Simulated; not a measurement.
# Ge2Ir2Nd, a composed functional: a self-consistent calculation at fixed positions

Program: an electronic-structure code (development build), plane waves with its own PAW datasets. The cell is a known structure type with other elements put in, then strained and with its atoms displaced. It was generated, and needn't be a real material.

## Input

Lengths are in Å, energies in eV and positions fractional. Keys for the starting density, mixing and convergence are left out.

```yaml
crystal:
  lattice:
    - [0.005176, 4.118468, 0.007095]
    - [4.123244, 0.005176, -0.001423]
    - [2.065972, 2.053039, -5.093834]
  atoms:
    - { symbol: Ge, position: [0.413939, 0.33914, 0.224531] }
    - { symbol: Ge, position: [0.671939, 0.676717, 0.743085] }
    - { symbol: Ir, position: [0.752974, 0.235043, 0.485675] }
    - { symbol: Ir, position: [0.333745, 0.729859, 0.45729] }
    - { symbol: Nd, position: [0.007121, 0.040597, 0.002324] }
kpoints:
  mp_grid: { grid: [5, 5, 4], shift: [0.0, 0.0, 0.0] }
magnetization:
  spin_polarized: false
scf:
  occupations: { method: cold, width: 0.1007 }
  lower_state_search: "off"
hamiltonian:
  pseudopotentials: { kind: paw }
  xc: { exchange: { rpbe: 0.13, rpw86: 0.87 }, correlation: pbe }
basis:
  ecutwfc: 420
```

## Result

- Free energy: -40037.9820 eV per cell, -8007.5964 eV per atom (its zero depends on the PAW datasets)
- Energy extrapolated to zero smearing: -40037.9731 eV per cell
- Valence electrons: 76
- k-points at the start of the run: 51
- Spin: not polarised

Electrons near each atom are the smooth valence density's integral over a sphere (radii in Å: Ge 1.40, Ir 1.40, Nd 1.40). The spheres may overlap, only waves up to 11 Å⁻¹ are summed, and the values aren't ionic charges.

| Atom | Electrons |
|---|---|
| Ge 1 | 13.79 |
| Ge 2 | 13.62 |
| Ir 3 | 16.33 |
| Ir 4 | 16.23 |
| Nd 5 | 11.65 |

Long-wave Fourier components of the smooth valence density, as its integral over the cell times exp(-iG·r), in electrons:

| h k l | d, Å | Re | Im |
|---|---|---|---|
| 0 0 1 | 5.097 | -15.6 | -4.99 |
| 0 1 1 | 3.823 | -8.99 | -2.60 |
| 1 0 0 | 3.823 | -11.9 | 5.30 |
| 0 1 0 | 3.821 | -2.80 | -1.70 |
| 1 0 1 | 3.814 | -4.01 | 1.93 |
| 1 1 1 | 2.917 | 4.20 | -6.18 |
| 1 -1 0 | 2.910 | 6.79 | 4.30 |
| 1 0 -1 | 2.625 | 21.9 | -7.11 |
| 0 1 2 | 2.623 | 8.93 | -2.00 |
| 0 1 -1 | 2.621 | 18.8 | -3.48 |
| 1 0 2 | 2.616 | 14.7 | -1.21 |
| 0 0 2 | 2.548 | 3.13 | 2.00 |
| 1 1 0 | 2.534 | 15.7 | -2.43 |
| 1 -1 -1 | 2.530 | 22.9 | -8.74 |

This state isn't known to be the ground state.
